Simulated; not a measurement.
# As2Mn2Yb, HSE06: a self-consistent calculation at fixed positions

Program: an electronic-structure code (development build), plane waves with its own PAW datasets. The cell is strained, with displaced atoms. It was generated, and needn't be a real material.

## Input

Lengths are in Å, energies in eV and positions fractional. Keys for the starting density, mixing and convergence are left out.

```yaml
crystal:
  lattice:
    - [2.07957, 3.619596, -0.065674]
    - [-2.209296, 3.694494, 0.007962]
    - [-0.121344, -0.054907, 6.882957]
  atoms:
    - { symbol: As, position: [0.290726, 0.356934, 0.29138] }
    - { symbol: As, position: [0.680045, 0.636367, 0.748059] }
    - { symbol: Mn, position: [0.366014, 0.32555, 0.627573], spin: 4.5 }
    - { symbol: Mn, position: [0.678784, 0.622292, 0.384998], spin: -4.5 }
    - { symbol: Yb, position: [0.975791, 0.001063, 0.015086], spin: 1.0 }
kpoints:
  mp_grid: { grid: [3, 3, 2], shift: [0, 0, 0] }
magnetization:
  spin_polarized: true
scf:
  occupations: { method: fermi_dirac }
hamiltonian:
  pseudopotentials: { kind: paw }
  xc: hse06
basis:
  ecutwfc: 420
```

## Result

The hybrid ran on the mesh above. Its free energy and density were then corrected to a 5×5×3 mesh, by adding the change that a PBE run showed between the two meshes.

- Free energy: -31308.2921 eV per cell, -6261.6584 eV per atom (its zero depends on the PAW datasets)
- Valence electrons: 84
- k-points at the start of the run: 10
- Spin: collinear
- Total spin moment of the cell: about 0.0 μB

Electrons near each atom are the smooth valence density's integral over a sphere (radii in Å: As 1.40, Mn 1.40, Yb 1.40). The spheres may overlap, only waves up to 11 Å⁻¹ are summed, and the values aren't ionic charges. The spin moments are the program's own, from other spheres that don't overlap.

| Atom | Electrons | Spin moment, μB |
|---|---|---|
| As 1 | 14.51 | -0.01 |
| As 2 | 14.37 | 0.00 |
| Mn 3 | 14.27 | 3.99 |
| Mn 4 | 14.26 | -4.02 |
| Yb 5 | 22.08 | 0.00 |

Long-wave Fourier components of the smooth valence density, as its integral over the cell times exp(-iG·r), in electrons:

| h k l | d, Å | Re | Im |
|---|---|---|---|
| 0 0 1 | 6.879 | -1.79 | -0.81 |
| 0 1 0 | 3.755 | -9.95 | -2.70 |
| 1 1 0 | 3.655 | -1.06 | 1.18 |
| 1 0 0 | 3.640 | -2.21 | 3.82 |
| 0 0 2 | 3.440 | -2.04 | 1.78 |
| 0 1 1 | 3.328 | 24.2 | 2.41 |
| 1 0 -1 | 3.270 | 33.6 | 9.14 |
| 0 1 -1 | 3.266 | 32.7 | 3.61 |
| 1 1 -1 | 3.250 | 19.7 | 1.37 |
| 1 1 1 | 3.205 | 28.0 | 0.80 |
| 1 0 1 | 3.168 | 18.9 | -2.14 |
| 0 1 2 | 2.565 | 13.7 | -7.59 |
| 1 0 -2 | 2.549 | 30.2 | 4.50 |
| 1 1 -2 | 2.526 | 8.43 | 7.61 |

This state isn't known to be the ground state.
